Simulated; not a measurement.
# Ti2As2, PBE +U: a self-consistent calculation at fixed positions

Program: an electronic-structure code (development build), plane waves with its own PAW datasets. The cell is a known structure type with other elements put in, at an estimated volume. It was generated, and needn't be a real material.

## Input

Lengths are in Å, energies in eV and positions fractional. Keys for the starting density, mixing and convergence are left out.

```yaml
crystal:
  lattice:
    - [1.88777758, 3.26972117, 0.0]
    - [-1.88777758, 3.26972117, 0.0]
    - [0.0, 0.0, 5.79155771]
  atoms:
    - { symbol: Ti, position: [0.0, 0.0, 0.0] }
    - { symbol: Ti, position: [0.0, 0.0, 0.5] }
    - { symbol: As, position: [0.33333, 0.33334, 0.25] }
    - { symbol: As, position: [0.66666, 0.66667, 0.75] }
kpoints:
  mp_grid: { grid: [6, 6, 3], shift: [0.0, 0.0, 0.5] }
magnetization:
  spin_polarized: false
scf:
  occupations: { method: fermi_dirac, width: 0.1477 }
hamiltonian:
  pseudopotentials: { kind: paw }
  xc: pbe
  hubbard:
    projectors: all-electron-ortho-atomic
    sites: [{ species: Ti, l: d, u_eff: 5.27 }]
basis:
  ecutwfc: 420
```

## Result

- Free energy: -14705.2815 eV per cell, -3676.3204 eV per atom (its zero depends on the PAW datasets)
- Energy extrapolated to zero smearing: -14705.2350 eV per cell
- Valence electrons: 54
- k-points at the start of the run: 14
- Spin: not polarised

Electrons near each atom are the smooth valence density's integral over a sphere (radii in Å: Ti 1.40, As 1.40). The spheres may overlap, only waves up to 11 Å⁻¹ are summed, and the values aren't ionic charges.

| Atom | Electrons |
|---|---|
| Ti 1 | 10.92 |
| Ti 2 | 10.92 |
| As 3 | 14.43 |
| As 4 | 14.43 |

Eigenvalues of the Hubbard occupation matrices (for one spin):

- Ti 1 3d: 0.09 0.09 0.31 0.31 0.57
- Ti 2 3d: 0.09 0.09 0.31 0.31 0.57

Long-wave Fourier components of the smooth valence density, as its integral over the cell times exp(-iG·r), in electrons:

| h k l | d, Å | Re | Im |
|---|---|---|---|
| 1 0 0 | 3.270 | 4.86 | 0.00 |
| 0 1 0 | 3.270 | 4.86 | 0.00 |
| 1 1 0 | 3.270 | 4.86 | 0.00 |
| 0 0 2 | 2.896 | -6.00 | 0.00 |
| 1 0 1 | 2.847 | -16.9 | 0.00 |
| 1 0 -1 | 2.847 | 16.9 | 0.00 |
| 0 1 1 | 2.847 | -16.9 | 0.00 |
| 0 1 -1 | 2.847 | 16.9 | 0.00 |
| 1 1 1 | 2.847 | 16.9 | 0.00 |
| 1 1 -1 | 2.847 | -16.9 | 0.00 |
| 0 1 2 | 2.168 | 18.1 | 0.00 |
| 0 1 -2 | 2.168 | 18.1 | 0.00 |
| 1 0 2 | 2.168 | 18.1 | 0.00 |
| 1 0 -2 | 2.168 | 18.1 | 0.00 |

This state isn't known to be the ground state.
